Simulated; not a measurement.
# Si4Fe2Mo4, PBE: a self-consistent calculation at fixed positions

Program: an electronic-structure code (development build), plane waves with its own PAW datasets. The cell is a known structure type with other elements put in, then strained and with its atoms displaced. It was generated, and needn't be a real material.

## Input

Lengths are in Å, energies in eV and positions fractional. Keys for the starting density, mixing and convergence are left out.

```yaml
crystal:
  lattice:
    - [6.219073, 0.207896, 0.035376]
    - [0.207896, 6.504801, -0.040048]
    - [0.019659, -0.022255, 3.438707]
  atoms:
    - { symbol: Si, position: [0.392424, 0.887675, 0.016974] }
    - { symbol: Si, position: [0.110574, 0.392394, 0.001389] }
    - { symbol: Si, position: [0.613676, 0.115982, 0.987488] }
    - { symbol: Si, position: [0.891209, 0.613977, 0.005416] }
    - { symbol: Fe, position: [0.998814, 0.001368, 0.003869] }
    - { symbol: Fe, position: [0.496325, 0.509728, 0.001299] }
    - { symbol: Mo, position: [0.181138, 0.681544, 0.509522] }
    - { symbol: Mo, position: [0.314623, 0.185532, 0.498395] }
    - { symbol: Mo, position: [0.803562, 0.312182, 0.496502] }
    - { symbol: Mo, position: [0.690429, 0.815307, 0.493821] }
kpoints:
  mp_grid: { grid: [3, 3, 5], shift: [0.5, 0.0, 0.5] }
magnetization:
  spin_polarized: false
scf:
  occupations: { method: fermi_dirac }
  lower_state_search: "off"
hamiltonian:
  pseudopotentials: { kind: paw }
  xc: pbe
basis:
  ecutwfc: 420
```

## Result

- Free energy: -31327.5312 eV per cell, -3132.7531 eV per atom (its zero depends on the PAW datasets)
- Energy extrapolated to zero smearing: -31327.3370 eV per cell
- Valence electrons: 104
- k-points at the start of the run: 23
- Spin: not polarised

Electrons near each atom are the smooth valence density's integral over a sphere (radii in Å: Si 1.40, Fe 1.40, Mo 1.40). The spheres may overlap, only waves up to 11 Å⁻¹ are summed, and the values aren't ionic charges.

| Atom | Electrons |
|---|---|
| Si 1 | 4.20 |
| Si 2 | 4.37 |
| Si 3 | 4.28 |
| Si 4 | 4.43 |
| Fe 5 | 15.74 |
| Fe 6 | 15.76 |
| Mo 7 | 12.74 |
| Mo 8 | 12.81 |
| Mo 9 | 12.71 |
| Mo 10 | 12.84 |

Long-wave Fourier components of the smooth valence density, as its integral over the cell times exp(-iG·r), in electrons:

| h k l | d, Å | Re | Im |
|---|---|---|---|
| 0 1 0 | 6.494 | -0.12 | 0.60 |
| 1 0 0 | 6.209 | -0.10 | 0.42 |
| 1 1 0 | 4.642 | 15.6 | 1.04 |
| 1 -1 0 | 4.348 | 15.6 | 0.60 |
| 0 0 1 | 3.438 | -4.40 | -0.62 |
| 0 2 0 | 3.247 | 1.99 | -2.13 |
| 2 0 0 | 3.104 | 1.66 | -0.06 |
| 0 1 -1 | 3.055 | 0.18 | 1.25 |
| 1 0 1 | 3.023 | 0.84 | -0.45 |
| 0 1 1 | 3.022 | -0.23 | 0.32 |
| 1 0 -1 | 2.993 | -0.53 | -0.62 |
| 1 2 0 | 2.958 | -17.6 | -0.25 |
| 2 1 0 | 2.875 | 16.3 | 1.77 |
| 1 -2 0 | 2.803 | 17.3 | -1.48 |

This state isn't known to be the ground state.
